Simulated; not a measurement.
# Au2Si2Lu, PBE: a self-consistent calculation at fixed positions

Program: an electronic-structure code (development build), plane waves with its own PAW datasets. The cell is disordered. It was generated, and needn't be a real material.

## Input

Lengths are in Å, energies in eV and positions fractional. Keys for the starting density, mixing and convergence are left out.

```yaml
crystal:
  lattice:
    - [4.921613, -0.607356, -0.375075]
    - [0.114151, 4.368437, 0.230707]
    - [-1.268084, 0.415239, 4.642399]
  atoms:
    - { symbol: Au, position: [0.78761, 0.784034, 0.580109] }
    - { symbol: Au, position: [0.671867, 0.182763, 0.913514] }
    - { symbol: Si, position: [0.415036, 0.660274, 0.822458] }
    - { symbol: Si, position: [0.138251, 0.24098, 0.579004] }
    - { symbol: Lu, position: [0.163945, 0.797462, 0.213153] }
kpoints:
  mp_grid: { grid: [4, 4, 4], shift: [0.0, 0.0, 0.5] }
magnetization:
  spin_polarized: false
scf:
  occupations: { method: fermi_dirac }
  lower_state_search: "off"
hamiltonian:
  pseudopotentials: { kind: paw }
  xc: pbe
basis:
  ecutwfc: 420
```

## Result

- Free energy: -42302.9753 eV per cell, -8460.5951 eV per atom (its zero depends on the PAW datasets)
- Energy extrapolated to zero smearing: -42302.9353 eV per cell
- Valence electrons: 71
- k-points at the start of the run: 32
- Spin: not polarised

Electrons near each atom are the smooth valence density's integral over a sphere (radii in Å: Au 1.40, Si 1.40, Lu 1.40). The spheres may overlap, only waves up to 11 Å⁻¹ are summed, and the values aren't ionic charges.

| Atom | Electrons |
|---|---|
| Au 1 | 17.98 |
| Au 2 | 17.98 |
| Si 3 | 3.68 |
| Si 4 | 3.38 |
| Lu 5 | 22.97 |

Long-wave Fourier components of the smooth valence density, as its integral over the cell times exp(-iG·r), in electrons:

| h k l | d, Å | Re | Im |
|---|---|---|---|
| 1 0 0 | 4.663 | 6.55 | 7.57 |
| 0 0 1 | 4.514 | 3.41 | -1.86 |
| 0 1 0 | 4.331 | 14.1 | 20.1 |
| 1 0 -1 | 3.975 | 19.8 | 8.23 |
| 0 1 1 | 3.298 | 19.3 | -16.8 |
| 1 -1 0 | 3.273 | -11.0 | -12.3 |
| 1 -1 -1 | 3.158 | -11.0 | -15.1 |
| 1 1 0 | 3.083 | 13.8 | 17.7 |
| 0 1 -1 | 2.977 | -12.8 | -12.3 |
| 1 0 1 | 2.808 | -28.7 | -14.0 |
| 1 1 -1 | 2.743 | 20.8 | 20.6 |
| 2 0 -1 | 2.429 | 12.5 | -13.0 |
| 1 1 1 | 2.386 | 13.6 | -11.2 |
| 1 0 -2 | 2.365 | -2.05 | 28.6 |

This state isn't known to be the ground state.
